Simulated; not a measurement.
# As2Ag6Se6, a composed functional: a self-consistent calculation at fixed positions

Program: an electronic-structure code (development build), plane waves with its own PAW datasets. The cell is strained, with displaced atoms. It was generated, and needn't be a real material.

## Input

Lengths are in Å, energies in eV and positions fractional. Keys for the starting density, mixing and convergence are left out.

```yaml
crystal:
  lattice:
    - [5.558353, 3.204536, 2.896051]
    - [-5.553398, 3.220077, 2.869102]
    - [0.015937, -6.401185, 2.856404]
  atoms:
    - { symbol: As, position: [0.008914, 0.012417, 0.013829] }
    - { symbol: As, position: [0.497162, 0.507492, 0.50972] }
    - { symbol: Ag, position: [0.476349, 0.270839, 0.911123] }
    - { symbol: Ag, position: [0.925577, 0.464015, 0.272837] }
    - { symbol: Ag, position: [0.277422, 0.922854, 0.476082] }
    - { symbol: Ag, position: [0.416228, 0.780255, 0.984185] }
    - { symbol: Ag, position: [0.776162, 0.972735, 0.418182] }
    - { symbol: Ag, position: [0.982185, 0.427644, 0.797403] }
    - { symbol: Se, position: [0.572088, 0.228281, 0.265127] }
    - { symbol: Se, position: [0.269382, 0.579699, 0.246982] }
    - { symbol: Se, position: [0.24472, 0.2657, 0.579327] }
    - { symbol: Se, position: [0.770636, 0.748636, 0.080264] }
    - { symbol: Se, position: [0.744427, 0.089153, 0.781287] }
    - { symbol: Se, position: [0.08465, 0.784358, 0.748201] }
kpoints:
  mp_grid: { grid: [3, 3, 3], shift: [0.5, 0.0, 0.0] }
magnetization:
  spin_polarized: false
scf:
  occupations: { method: fermi_dirac }
  lower_state_search: "off"
hamiltonian:
  pseudopotentials: { kind: paw }
  xc:
    exchange: { pbe: { weight: 1.0, kappa: 0.932, mu: 0.1526 } }
    correlation: lyp
basis:
  ecutwfc: 420
```

## Result

- Free energy: -87465.3305 eV per cell, -6247.5236 eV per atom (its zero depends on the PAW datasets)
- Energy extrapolated to zero smearing: -87465.3286 eV per cell
- Valence electrons: 240
- k-points at the start of the run: 14
- Spin: not polarised

Electrons near each atom are the smooth valence density's integral over a sphere (radii in Å: As 1.40, Ag 1.40, Se 1.40). The spheres may overlap, only waves up to 11 Å⁻¹ are summed, and the values aren't ionic charges.

| Atom | Electrons |
|---|---|
| As 1 | 14.04 |
| As 2 | 14.02 |
| Ag 3 | 18.12 |
| Ag 4 | 18.07 |
| Ag 5 | 18.13 |
| Ag 6 | 18.10 |
| Ag 7 | 18.09 |
| Ag 8 | 18.06 |
| Se 9 | 15.06 |
| Se 10 | 15.20 |
| Se 11 | 15.21 |
| Se 12 | 15.15 |
| Se 13 | 15.13 |
| Se 14 | 15.12 |

Long-wave Fourier components of the smooth valence density, as its integral over the cell times exp(-iG·r), in electrons:

| h k l | d, Å | Re | Im |
|---|---|---|---|
| 1 0 0 | 6.439 | -0.04 | -3.48 |
| 0 1 0 | 6.419 | 4.02 | -1.93 |
| 0 0 1 | 6.401 | 3.80 | -1.42 |
| 0 1 -1 | 5.558 | -13.5 | 0.09 |
| 1 -1 0 | 5.556 | -14.3 | 1.38 |
| 1 0 -1 | 5.545 | -9.40 | 3.60 |
| 1 1 -1 | 4.208 | -0.35 | -3.18 |
| 1 -1 1 | 4.207 | 0.29 | 1.87 |
| 1 -1 -1 | 4.184 | -9.22 | -1.16 |
| 1 1 0 | 3.941 | 9.11 | 26.8 |
| 1 0 1 | 3.937 | 13.4 | 27.2 |
| 0 1 1 | 3.923 | 10.5 | 23.7 |
| 2 -1 0 | 3.357 | -29.3 | 11.5 |
| 0 2 -1 | 3.355 | -28.1 | 11.0 |

This state isn't known to be the ground state.
